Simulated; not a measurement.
# Ni3Se2Pb2, r2SCAN: a self-consistent calculation at fixed positions

Program: an electronic-structure code (development build), plane waves with its own PAW datasets. The cell is strained, with displaced atoms. It was generated, and needn't be a real material.

## Input

Lengths are in Å, energies in eV and positions fractional. Keys for the starting density, mixing and convergence are left out.

```yaml
crystal:
  lattice:
    - [2.749963, 4.849008, 0.073783]
    - [-3.018509, 5.004053, 0.083309]
    - [0.081439, -3.207458, 4.757636]
  atoms:
    - { symbol: Ni, position: [0.007941, 0.991016, 0.495172] }
    - { symbol: Ni, position: [0.491146, 0.998712, 0.493682] }
    - { symbol: Ni, position: [0.994818, 0.49872, 0.504397] }
    - { symbol: Se, position: [0.281406, 0.28111, 0.84629] }
    - { symbol: Se, position: [0.720398, 0.729919, 0.161163] }
    - { symbol: Pb, position: [0.500649, 0.505025, 0.504441] }
    - { symbol: Pb, position: [0.999625, 0.988202, 0.991905] }
kpoints:
  mp_grid: { grid: [4, 4, 4], shift: [0.0, 0.0, 0.5] }
magnetization:
  spin_polarized: false
scf:
  occupations: { method: fermi_dirac }
  lower_state_search: "off"
hamiltonian:
  pseudopotentials: { kind: paw }
  xc: r2scan
total_charge: -1
basis:
  ecutwfc: 500
```

## Result

- Free energy: -52323.0477 eV per cell, -7474.7211 eV per atom (its zero depends on the PAW datasets)
- Energy extrapolated to zero smearing: -52323.0113 eV per cell
- Valence electrons: 115
- k-points at the start of the run: 32
- Spin: not polarised

Electrons near each atom are the smooth valence density's integral over a sphere (radii in Å: Ni 1.38, Se 1.40, Pb 1.40). The spheres may overlap, only waves up to 11 Å⁻¹ are summed, and the values aren't ionic charges.

| Atom | Electrons |
|---|---|
| Ni 1 | 17.78 |
| Ni 2 | 17.82 |
| Ni 3 | 17.73 |
| Se 4 | 15.28 |
| Se 5 | 15.29 |
| Pb 6 | 12.09 |
| Pb 7 | 12.03 |

Long-wave Fourier components of the smooth valence density, as its integral over the cell times exp(-iG·r), in electrons:

| h k l | d, Å | Re | Im |
|---|---|---|---|
| 0 1 0 | 4.831 | 11.7 | 2.18 |
| 0 0 1 | 4.808 | -33.2 | -0.20 |
| 1 0 0 | 4.624 | 10.8 | -1.06 |
| 1 1 -1 | 4.611 | 9.77 | 2.29 |
| 1 1 0 | 4.125 | -20.0 | -0.15 |
| 0 1 -1 | 4.125 | -19.4 | 1.09 |
| 1 0 -1 | 4.004 | -19.6 | -0.10 |
| 0 1 1 | 2.969 | 17.1 | -2.59 |
| 1 2 -1 | 2.919 | 22.3 | -1.70 |
| 1 0 1 | 2.915 | 16.2 | 1.19 |
| 1 -1 0 | 2.881 | 22.0 | -2.11 |
| 1 1 -2 | 2.865 | 15.4 | -1.76 |
| 2 1 -1 | 2.786 | 21.2 | 0.90 |
| 1 2 0 | 2.528 | 21.9 | 1.12 |

This state isn't known to be the ground state.
